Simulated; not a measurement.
# B3N6LiSr4, r2SCAN: a self-consistent calculation at fixed positions

Program: an electronic-structure code (development build), plane waves with its own PAW datasets. The cell is a slab in vacuum. It was generated, and needn't be a real material.

## Input

Lengths are in Å, energies in eV and positions fractional. Keys for the starting density, mixing and convergence are left out.

```yaml
crystal:
  lattice:
    - [6.318497, 0.0, 0.0]
    - [-1.71331, 5.993379, 0.0]
    - [0.0, 0.0, 18.78712374]
  atoms:
    - { symbol: B, position: [0.217398, 0.830788, 0.46392209] }
    - { symbol: B, position: [0.978148, 0.114622, 0.59022222] }
    - { symbol: B, position: [0.694077, 0.366073, 0.45919616] }
    - { symbol: "N", position: [0.075309, 0.910777, 0.40721367] }
    - { symbol: "N", position: [0.818762, 0.940693, 0.58995557] }
    - { symbol: "N", position: [0.30224, 0.73251, 0.5143794] }
    - { symbol: "N", position: [0.17992, 0.286432, 0.58423591] }
    - { symbol: "N", position: [0.782056, 0.21834, 0.40933398] }
    - { symbol: "N", position: [0.603565, 0.411076, 0.50963778] }
    - { symbol: Li, position: [0.488806, 0.584183, 0.58602498] }
    - { symbol: Sr, position: [0.186175, 0.329857, 0.46544266] }
    - { symbol: Sr, position: [0.447937, 0.099881, 0.58356605] }
    - { symbol: Sr, position: [0.97073, 0.60457, 0.59278633] }
    - { symbol: Sr, position: [0.703099, 0.814873, 0.46376247] }
kpoints:
  mp_grid: { grid: [3, 3, 1], shift: [0.0, 0.0, 0.0] }
magnetization:
  spin_polarized: false
scf:
  occupations: { method: fermi_dirac }
hamiltonian:
  pseudopotentials: { kind: paw }
  xc: r2scan
basis:
  ecutwfc: 500
efield:
  axis: 3
  dipole_correction: true
```

## Result

- Free energy: -17210.9078 eV per cell, -1229.3506 eV per atom (its zero depends on the PAW datasets)
- Energy extrapolated to zero smearing: -17210.8341 eV per cell
- Valence electrons: 82
- k-points at the start of the run: 5
- Spin: not polarised

Electrons near each atom are the smooth valence density's integral over a sphere (radii in Å: B 1.15, N 1.02, Li 1.40, Sr 1.40). The spheres may overlap, only waves up to 11 Å⁻¹ are summed, and the values aren't ionic charges.

| Atom | Electrons |
|---|---|
| B 1 | 3.91 |
| B 2 | 4.45 |
| B 3 | 4.57 |
| N 4 | 4.69 |
| N 5 | 5.20 |
| N 6 | 5.21 |
| N 7 | 5.12 |
| N 8 | 4.72 |
| N 9 | 5.42 |
| Li 10 | 2.97 |
| Sr 11 | 8.20 |
| Sr 12 | 8.23 |
| Sr 13 | 8.10 |
| Sr 14 | 8.15 |

Long-wave Fourier components of the smooth valence density, as its integral over the cell times exp(-iG·r), in electrons:

| h k l | d, Å | Re | Im |
|---|---|---|---|
| 0 0 1 | 18.787 | -72.9 | 7.91 |
| 0 0 2 | 9.394 | 49.7 | -11.8 |
| 0 0 3 | 6.262 | -21.5 | 10.1 |
| 1 0 0 | 6.075 | 4.69 | 0.16 |
| 0 1 0 | 5.993 | 2.69 | -2.54 |
| 1 0 1 | 5.780 | -0.84 | -0.53 |
| 1 0 -1 | 5.780 | -4.87 | 1.06 |
| 0 1 1 | 5.710 | -1.43 | 0.51 |
| 0 1 -1 | 5.710 | -1.50 | 3.26 |
| 1 0 2 | 5.101 | -5.29 | 0.32 |
| 1 0 -2 | 5.101 | 1.77 | -2.96 |
| 0 1 2 | 5.053 | -1.86 | 1.94 |
| 0 1 -2 | 5.053 | -1.55 | -2.30 |
| 1 -1 0 | 5.010 | 4.30 | 0.38 |

This state isn't known to be the ground state.
